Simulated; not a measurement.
# K3CsAg2Sb2, r2SCAN: a self-consistent calculation at fixed positions

Program: an electronic-structure code (development build), plane waves with its own PAW datasets. The cell is a crystal's, with a point defect. It was generated, and needn't be a real material.

## Input

Lengths are in Å, energies in eV and positions fractional. Keys for the starting density, mixing and convergence are left out.

```yaml
crystal:
  lattice:
    - [5.25782, 4.194043, -0.014693]
    - [5.287282, -4.231146, 0.008904]
    - [0.003482, 0.017875, -6.300464]
  atoms:
    - { symbol: K, position: [0.675673, 0.983637, 0.765312] }
    - { symbol: K, position: [0.31235, 0.020577, 0.255165] }
    - { symbol: K, position: [0.988496, 0.680478, 0.250324] }
    - { symbol: Cs, position: [0.025546, 0.313037, 0.738872] }
    - { symbol: Ag, position: [0.497497, 0.498342, 0.99671] }
    - { symbol: Ag, position: [0.498883, 0.520742, 0.510033] }
    - { symbol: Sb, position: [0.227726, 0.757773, 0.758465] }
    - { symbol: Sb, position: [0.749392, 0.223495, 0.249506] }
kpoints:
  mp_grid: { grid: [3, 3, 3], shift: [0.0, 0.5, 0.5] }
magnetization:
  spin_polarized: false
scf:
  occupations: { method: gaussian, width: 0.1868 }
  lower_state_search: "off"
hamiltonian:
  pseudopotentials: { kind: paw }
  xc: r2scan
basis:
  ecutwfc: 500
```

## Result

- Free energy: -38523.2312 eV per cell, -4815.4039 eV per atom (its zero depends on the PAW datasets)
- Energy extrapolated to zero smearing: -38523.2312 eV per cell
- Valence electrons: 104
- k-points at the start of the run: 14
- Spin: not polarised

Electrons near each atom are the smooth valence density's integral over a sphere (radii in Å: K 1.40, Cs 1.40, Ag 1.40, Sb 1.40). The spheres may overlap, only waves up to 11 Å⁻¹ are summed, and the values aren't ionic charges.

| Atom | Electrons |
|---|---|
| K 1 | 7.83 |
| K 2 | 7.83 |
| K 3 | 7.83 |
| Cs 4 | 6.71 |
| Ag 5 | 18.05 |
| Ag 6 | 18.04 |
| Sb 7 | 13.22 |
| Sb 8 | 13.16 |

Long-wave Fourier components of the smooth valence density, as its integral over the cell times exp(-iG·r), in electrons:

| h k l | d, Å | Re | Im |
|---|---|---|---|
| 0 1 0 | 6.605 | -22.3 | 2.58 |
| 1 0 0 | 6.560 | -24.8 | -1.05 |
| 0 0 1 | 6.300 | 0.78 | 0.58 |
| 1 1 0 | 5.272 | 43.8 | 2.55 |
| 0 1 -1 | 4.567 | 14.6 | 0.73 |
| 1 0 1 | 4.556 | 12.3 | -1.34 |
| 0 1 1 | 4.550 | -13.7 | -3.13 |
| 1 0 -1 | 4.532 | -13.3 | 1.53 |
| 1 -1 0 | 4.213 | 0.57 | 0.54 |
| 1 1 1 | 4.046 | 0.50 | 4.90 |
| 1 1 -1 | 4.041 | 0.93 | 1.58 |
| 1 -1 1 | 3.511 | -17.0 | 0.29 |
| 1 -1 -1 | 3.493 | 15.9 | -3.29 |
| 0 2 0 | 3.302 | 12.6 | -7.32 |

This state isn't known to be the ground state.
